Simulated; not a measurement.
# AlO, PBEsol: a self-consistent calculation at fixed positions

Program: an electronic-structure code (development build), plane waves with its own PAW datasets. The system is an isolated atom, molecule or cluster in a periodic box.

## Input

Lengths are in Å, energies in eV and positions fractional. Keys for the starting density, mixing and convergence are left out.

```yaml
crystal:
  lattice:
    - [10.335705, 0.0, 0.0]
    - [0.0, 10.172534, 0.0]
    - [0.0, 0.0, 11.367627]
  atoms:
    - { symbol: Al, position: [0.745906, 0.120463, 0.560149] }
    - { symbol: O, position: [0.902157, 0.173883, 0.500161] }
kpoints:
  mp_grid: { grid: [1, 1, 1], shift: [0.0, 0.0, 0.0] }
magnetization:
  spin_polarized: false
scf:
  occupations: { method: fermi_dirac }
  lower_state_search: "off"
hamiltonian:
  pseudopotentials: { kind: paw }
  xc: pbesol
basis:
  ecutwfc: 420
```

## Result

- Free energy: -1081.0099 eV per cell, -540.5049 eV per atom (its zero depends on the PAW datasets)
- Energy extrapolated to zero smearing: -1080.9010 eV per cell
- Valence electrons: 9
- k-points at the start of the run: 1
- Spin: not polarised

Electrons near each atom are the smooth valence density's integral over a sphere (radii in Å: Al 1.40, O 0.95). The spheres may overlap, only waves up to 11 Å⁻¹ are summed, and the values aren't ionic charges.

| Atom | Electrons |
|---|---|
| Al 1 | 1.97 |
| O 2 | 5.40 |

Long-wave Fourier components of the smooth valence density, as its integral over the cell times exp(-iG·r), in electrons:

| h k l | d, Å | Re | Im |
|---|---|---|---|
| 0 0 1 | 11.368 | -8.38 | 0.84 |
| 1 0 0 | 10.336 | 5.06 | 5.77 |
| 0 1 0 | 10.172 | 4.47 | -7.05 |
| 1 0 1 | 7.647 | -5.64 | -5.35 |
| 1 0 -1 | 7.647 | -4.23 | -5.27 |
| 0 1 1 | 7.580 | -3.62 | 7.17 |
| 0 1 -1 | 7.580 | -4.62 | 6.10 |
| 1 1 0 | 7.250 | 6.61 | -1.40 |
| 1 -1 0 | 7.250 | -2.17 | 7.33 |
| 1 1 1 | 6.113 | -6.73 | 1.94 |
| 1 1 -1 | 6.113 | -5.80 | 1.18 |
| 1 -1 1 | 6.113 | 1.47 | -7.39 |
| 1 -1 -1 | 6.113 | 2.37 | -6.48 |
| 0 0 2 | 5.684 | 6.94 | -1.13 |

This state isn't known to be the ground state.
